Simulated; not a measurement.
# Na4S2O6, LDA: a self-consistent calculation at fixed positions

Program: an electronic-structure code (development build), plane waves with its own PAW datasets. The cell is a slab in vacuum. It was generated, and needn't be a real material.

## Input

Lengths are in Å, energies in eV and positions fractional. Keys for the starting density, mixing and convergence are left out.

```yaml
crystal:
  lattice:
    - [5.332752, 0.0, 0.0]
    - [0.00068, -6.089786, 0.0]
    - [0.0, 0.0, 15.345116]
  atoms:
    - { symbol: Na, position: [0.148463, 0.988367, 0.093512] }
    - { symbol: Na, position: [0.143241, 0.492614, 0.093441] }
    - { symbol: Na, position: [0.650779, 0.661864, 0.195381] }
    - { symbol: Na, position: [0.13665, 0.313242, 0.30133] }
    - { symbol: S, position: [0.637843, 0.161344, 0.196888] }
    - { symbol: S, position: [0.139093, 0.821003, 0.300062] }
    - { symbol: O, position: [0.398592, 0.247507, 0.175608] }
    - { symbol: O, position: [0.8052, 0.240704, 0.136958] }
    - { symbol: O, position: [0.693902, 0.236296, 0.280057] }
    - { symbol: O, position: [0.877433, 0.747553, 0.009559] }
    - { symbol: O, position: [0.480042, 0.752916, 0.050739] }
    - { symbol: O, position: [0.073052, 0.736983, 0.217868] }
kpoints:
  mp_grid: { grid: [4, 3, 1], shift: [0.5, 0.5, 0.0] }
magnetization:
  spin_polarized: false
scf:
  occupations: { method: fermi_dirac, width: 0.0312 }
  lower_state_search: "off"
hamiltonian:
  pseudopotentials: { kind: paw }
  xc: lda
basis:
  ecutwfc: 420
```

## Result

- Free energy: -10928.3623 eV per cell, -910.6969 eV per atom (its zero depends on the PAW datasets)
- Energy extrapolated to zero smearing: -10928.3337 eV per cell
- Valence electrons: 84
- k-points at the start of the run: 6
- Spin: not polarised

Electrons near each atom are the smooth valence density's integral over a sphere (radii in Å: Na 1.40, S 1.32, O 0.95). The spheres may overlap, only waves up to 11 Å⁻¹ are summed, and the values aren't ionic charges.

| Atom | Electrons |
|---|---|
| Na 1 | 8.32 |
| Na 2 | 8.30 |
| Na 3 | 8.27 |
| Na 4 | 8.21 |
| S 5 | 10.35 |
| S 6 | 6.62 |
| O 7 | 6.03 |
| O 8 | 6.07 |
| O 9 | 6.04 |
| O 10 | 5.20 |
| O 11 | 5.24 |
| O 12 | 5.99 |

Long-wave Fourier components of the smooth valence density, as its integral over the cell times exp(-iG·r), in electrons:

| h k l | d, Å | Re | Im |
|---|---|---|---|
| 0 0 1 | 15.345 | 33.3 | -61.0 |
| 0 0 2 | 7.673 | -19.5 | -30.4 |
| 0 1 0 | 6.090 | -2.19 | 0.25 |
| 0 1 1 | 5.660 | -7.48 | 11.4 |
| 0 1 -1 | 5.660 | 7.05 | 7.05 |
| 1 0 0 | 5.333 | 8.94 | -4.10 |
| 0 0 3 | 5.115 | -4.89 | -0.30 |
| 1 0 1 | 5.037 | -0.68 | -5.24 |
| 1 0 -1 | 5.037 | 5.13 | 4.25 |
| 0 1 2 | 4.770 | 4.50 | 14.7 |
| 0 1 -2 | 4.770 | -0.35 | 13.8 |
| 1 0 2 | 4.379 | 1.46 | -0.61 |
| 1 0 -2 | 4.379 | 2.54 | -4.74 |
| 1 1 0 | 4.012 | 0.13 | 3.29 |

This state isn't known to be the ground state.
